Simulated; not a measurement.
# FPd, a composed functional: a self-consistent calculation at fixed positions

Program: an electronic-structure code (development build), plane waves with its own PAW datasets. The cell is a known structure type with other elements put in, at an estimated volume. It was generated, and needn't be a real material.

## Input

Lengths are in Å, energies in eV and positions fractional. Keys for the starting density, mixing and convergence are left out.

```yaml
crystal:
  lattice:
    - [0.0, 2.40495455, 2.40495455]
    - [2.40495455, 0.0, 2.40495455]
    - [2.40495455, 2.40495455, 0.0]
  atoms:
    - { symbol: F, position: [0.0, 0.0, 0.0], spin: 0.0 }
    - { symbol: Pd, position: [0.5, 0.5, 0.5], spin: 1.0 }
kpoints:
  mp_grid: { grid: [6, 6, 6], shift: [0, 0, 0] }
magnetization:
  spin_polarized: true
scf:
  occupations: { method: fermi_dirac }
hamiltonian:
  pseudopotentials: { kind: paw }
  xc: { preset: r2scan0, exx: 0.116 }
basis:
  ecutwfc: 500
```

## Result

- Free energy: -7792.9519 eV per cell, -3896.4760 eV per atom (its zero depends on the PAW datasets)
- Energy extrapolated to zero smearing: -7792.9478 eV per cell
- Valence electrons: 25
- k-points at the start of the run: 16
- Spin: collinear
- Total spin moment of the cell: about 1.0 μB

Electrons near each atom are the smooth valence density's integral over a sphere (radii in Å: F 0.96, Pd 1.40). The spheres may overlap, only waves up to 11 Å⁻¹ are summed, and the values aren't ionic charges. The spin moments are the program's own, from other spheres that don't overlap.

| Atom | Electrons | Spin moment, μB |
|---|---|---|
| F 1 | 6.71 | 0.09 |
| Pd 2 | 16.86 | 0.86 |

Long-wave Fourier components of the smooth valence density, as its integral over the cell times exp(-iG·r), in electrons:

| h k l | d, Å | Re | Im |
|---|---|---|---|
| 0 0 1 | 2.777 | -5.73 | 0.00 |
| 0 1 0 | 2.777 | -5.73 | 0.00 |
| 1 0 0 | 2.777 | -5.73 | 0.00 |
| 1 1 1 | 2.777 | -5.73 | 0.00 |
| 0 1 1 | 2.405 | 14.2 | 0.00 |
| 1 0 1 | 2.405 | 14.4 | 0.00 |
| 1 1 0 | 2.405 | 14.2 | 0.00 |
| 0 1 -1 | 1.701 | 9.03 | 0.00 |
| 1 0 -1 | 1.701 | 8.78 | 0.00 |
| 1 1 2 | 1.701 | 9.03 | 0.00 |
| 1 2 1 | 1.701 | 8.78 | 0.00 |
| 1 -1 0 | 1.701 | 9.03 | 0.00 |
| 2 1 1 | 1.701 | 9.03 | 0.00 |
| 0 1 2 | 1.450 | -1.34 | 0.00 |

This state isn't known to be the ground state.
